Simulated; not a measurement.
# Br6Ge2, revPBE with spin-orbit coupling: a self-consistent calculation at fixed positions

Program: an electronic-structure code (development build), plane waves with its own PAW datasets. The cell is a known structure type with other elements put in, then strained and with its atoms displaced. It was generated, and needn't be a real material.

## Input

Lengths are in Å, energies in eV and positions fractional. Keys for the starting density, mixing and convergence are left out.

```yaml
crystal:
  lattice:
    - [3.368175, 5.796327, 0.066389]
    - [3.358373, -5.790643, -0.068497]
    - [2.416424, -0.081915, -7.079418]
  atoms:
    - { symbol: Br, position: [0.748355, 0.740432, 0.780572] }
    - { symbol: Br, position: [0.190857, 0.241822, 0.309432] }
    - { symbol: Br, position: [0.415913, 0.113116, 0.783473] }
    - { symbol: Br, position: [0.907234, 0.586279, 0.23715] }
    - { symbol: Br, position: [0.555664, 0.881451, 0.224159] }
    - { symbol: Br, position: [0.061248, 0.41154, 0.782939] }
    - { symbol: Ge, position: [0.501013, 0.491998, 0.627236] }
    - { symbol: Ge, position: [0.585452, 0.563624, 0.321475] }
kpoints:
  mp_grid: { grid: [3, 3, 3], shift: [0.0, 0.5, 0.0] }
magnetization:
  noncollinear: true
  spin_orbit: true
scf:
  occupations: { method: methfessel_paxton, width: 0.0473 }
hamiltonian:
  pseudopotentials: { kind: paw_fr }
  xc: revpbe
basis:
  ecutwfc: 420
```

## Result

- Free energy: -25329.2392 eV per cell, -3166.1549 eV per atom (its zero depends on the PAW datasets)
- Energy extrapolated to zero smearing: -25329.2392 eV per cell
- Valence electrons: 70
- k-points at the start of the run: 14
- Spin: spinor wavefunctions, with every site's spin moment under 0.01 μB

Electrons near each atom are the smooth valence density's integral over a sphere (radii in Å: Br 1.40, Ge 1.40). The spheres may overlap, only waves up to 11 Å⁻¹ are summed, and the values aren't ionic charges.

| Atom | Electrons |
|---|---|
| Br 1 | 6.08 |
| Br 2 | 6.02 |
| Br 3 | 6.08 |
| Br 4 | 6.25 |
| Br 5 | 6.12 |
| Br 6 | 5.97 |
| Ge 7 | 13.12 |
| Ge 8 | 13.60 |

Long-wave Fourier components of the smooth valence density, as its integral over the cell times exp(-iG·r), in electrons:

| h k l | d, Å | Re | Im |
|---|---|---|---|
| 0 0 1 | 7.077 | -11.6 | -1.94 |
| 1 -1 0 | 5.792 | 25.1 | -1.59 |
| 1 0 0 | 5.600 | -20.8 | 6.53 |
| 0 1 0 | 5.557 | -24.5 | 4.00 |
| 0 1 1 | 5.170 | 19.8 | 1.68 |
| 1 0 1 | 5.125 | 16.5 | -0.57 |
| 1 -1 -1 | 4.535 | -16.1 | 2.56 |
| 1 -1 1 | 4.432 | -13.6 | -0.97 |
| 1 0 -1 | 3.903 | 6.22 | -0.57 |
| 0 1 -1 | 3.855 | 5.86 | -0.58 |
| 0 0 2 | 3.539 | -26.5 | 2.85 |
| 0 1 2 | 3.484 | 7.26 | -1.22 |
| 1 0 2 | 3.447 | 3.75 | 0.32 |
| 1 1 1 | 3.334 | -21.6 | 4.84 |

This state isn't known to be the ground state.
